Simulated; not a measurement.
# La2S6Lu2, BLYP: a self-consistent calculation at fixed positions

Program: an electronic-structure code (development build), plane waves with its own PAW datasets. The cell is a known structure type with other elements put in, at an estimated volume. It was generated, and needn't be a real material.

## Input

Lengths are in Å, energies in eV and positions fractional. Keys for the starting density, mixing and convergence are left out.

```yaml
crystal:
  lattice:
    - [3.989139, 0.0, 0.0]
    - [1.994569, -6.430198, 0.0]
    - [0.0, 0.0, -9.754808]
  atoms:
    - { symbol: La, position: [0.74759, 0.50482, 0.75] }
    - { symbol: La, position: [0.25241, 0.49518, 0.25] }
    - { symbol: S, position: [0.0831, 0.8338, 0.75] }
    - { symbol: S, position: [0.9169, 0.1662, 0.25] }
    - { symbol: Lu, position: [0.0, 0.0, 0.0] }
    - { symbol: Lu, position: [0.0, 0.0, 0.5] }
    - { symbol: S, position: [0.35719, 0.28562, 0.9393] }
    - { symbol: S, position: [0.64281, 0.71438, 0.4393] }
    - { symbol: S, position: [0.64281, 0.71438, 0.0607] }
    - { symbol: S, position: [0.35719, 0.28562, 0.5607] }
kpoints:
  mp_grid: { grid: [5, 3, 2], shift: [0.0, 0.5, 0.0] }
magnetization:
  spin_polarized: false
scf:
  occupations: { method: fermi_dirac }
  lower_state_search: "off"
hamiltonian:
  pseudopotentials: { kind: paw }
  xc: blyp
basis:
  ecutwfc: 420
```

## Result

- Free energy: -47511.5968 eV per cell, -4751.1597 eV per atom (its zero depends on the PAW datasets)
- Energy extrapolated to zero smearing: -47511.5964 eV per cell
- Valence electrons: 108
- k-points at the start of the run: 16
- Spin: not polarised

Electrons near each atom are the smooth valence density's integral over a sphere (radii in Å: La 1.40, S 1.32, Lu 1.40). The spheres may overlap, only waves up to 11 Å⁻¹ are summed, and the values aren't ionic charges.

| Atom | Electrons |
|---|---|
| La 1 | 8.10 |
| La 2 | 8.10 |
| S 3 | 5.46 |
| S 4 | 5.46 |
| Lu 5 | 22.79 |
| Lu 6 | 22.79 |
| S 7 | 5.37 |
| S 8 | 5.37 |
| S 9 | 5.37 |
| S 10 | 5.37 |

Long-wave Fourier components of the smooth valence density, as its integral over the cell times exp(-iG·r), in electrons:

| h k l | d, Å | Re | Im |
|---|---|---|---|
| 0 1 0 | 6.430 | 28.8 | 0.00 |
| 0 1 1 | 5.369 | -1.83 | 0.00 |
| 0 1 -1 | 5.369 | 1.83 | 0.00 |
| 0 0 2 | 4.877 | 31.9 | 0.00 |
| 0 1 2 | 3.886 | 43.9 | 0.00 |
| 0 1 -2 | 3.886 | 43.9 | 0.00 |
| 1 0 0 | 3.810 | 35.4 | 0.00 |
| 1 1 0 | 3.810 | 35.4 | 0.00 |
| 1 0 1 | 3.549 | -2.66 | 0.00 |
| 1 0 -1 | 3.549 | 2.66 | 0.00 |
| 1 1 1 | 3.549 | 2.66 | 0.00 |
| 1 1 -1 | 3.549 | -2.66 | 0.00 |
| 0 2 0 | 3.215 | 30.6 | 0.00 |
| 0 2 1 | 3.054 | -6.12 | 0.00 |

This state isn't known to be the ground state.
